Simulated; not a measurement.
# In2Dy6, r2SCAN: a self-consistent calculation at fixed positions

Program: an electronic-structure code (development build), plane waves with its own PAW datasets. The cell is a known structure type with other elements put in, at an estimated volume. It was generated, and needn't be a real material.

## Input

Lengths are in Å, energies in eV and positions fractional. Keys for the starting density, mixing and convergence are left out.

```yaml
crystal:
  lattice:
    - [4.77085982, 0.0, 0.0]
    - [0.0, 4.77085982, 0.0]
    - [0.0, 0.0, 9.54171964]
  atoms:
    - { symbol: In, position: [0.0, 0.0, 0.0] }
    - { symbol: In, position: [0.0, 0.0, 0.5] }
    - { symbol: Dy, position: [0.0, 0.5, 0.25], spin: 5.0 }
    - { symbol: Dy, position: [0.0, 0.5, 0.75], spin: -5.0 }
    - { symbol: Dy, position: [0.5, 0.0, 0.25], spin: 5.0 }
    - { symbol: Dy, position: [0.5, 0.0, 0.75], spin: -5.0 }
    - { symbol: Dy, position: [0.5, 0.5, 0.0], spin: 5.0 }
    - { symbol: Dy, position: [0.5, 0.5, 0.5], spin: -5.0 }
kpoints:
  mp_grid: { grid: [4, 4, 2], shift: [0.0, 0.0, 0.5] }
magnetization:
  spin_polarized: true
scf:
  occupations: { method: fermi_dirac }
hamiltonian:
  pseudopotentials: { kind: paw }
  xc: r2scan
basis:
  ecutwfc: 500
```

## Result

- Free energy: -74935.7196 eV per cell, -9366.9650 eV per atom (its zero depends on the PAW datasets)
- Energy extrapolated to zero smearing: -74935.4795 eV per cell
- Valence electrons: 146
- k-points at the start of the run: 16 (the crystal's symmetry wasn't imposed)
- Spin: collinear
- Total spin moment of the cell: about 0.0 μB

Electrons near each atom are the smooth valence density's integral over a sphere (radii in Å: In 1.40, Dy 1.40). The spheres may overlap, only waves up to 11 Å⁻¹ are summed, and the values aren't ionic charges. The spin moments are the program's own, from other spheres that don't overlap.

| Atom | Electrons | Spin moment, μB |
|---|---|---|
| In 1 | 11.59 | -0.02 |
| In 2 | 11.59 | 0.02 |
| Dy 3 | 17.86 | 4.83 |
| Dy 4 | 17.86 | -4.83 |
| Dy 5 | 17.86 | 4.83 |
| Dy 6 | 17.86 | -4.83 |
| Dy 7 | 17.86 | 4.84 |
| Dy 8 | 17.86 | -4.84 |

Long-wave Fourier components of the smooth valence density, as its integral over the cell times exp(-iG·r), in electrons:

| h k l | d, Å | Re | Im |
|---|---|---|---|
| 0 0 2 | 4.771 | -11.7 | -0.01 |
| 0 1 0 | 4.771 | -11.6 | 0.00 |
| 1 0 0 | 4.771 | -11.6 | 0.00 |
| 0 1 2 | 3.373 | -10.2 | 0.00 |
| 0 1 -2 | 3.373 | -10.2 | 0.00 |
| 1 0 2 | 3.373 | -10.2 | 0.00 |
| 1 0 -2 | 3.373 | -10.2 | 0.00 |
| 1 1 0 | 3.373 | -10.2 | 0.00 |
| 1 -1 0 | 3.373 | -10.2 | 0.00 |
| 1 1 2 | 2.755 | 84.4 | 0.00 |
| 1 1 -2 | 2.755 | 84.4 | 0.00 |
| 1 -1 2 | 2.755 | 84.4 | 0.00 |
| 1 -1 -2 | 2.755 | 84.4 | 0.00 |
| 0 0 4 | 2.385 | 74.6 | 0.01 |

A later search on this cell and these settings reached a state 1.9 meV per atom lower, so the state above isn't the ground state. An open f shell has many self-consistent states, and a run often ends in a higher one.
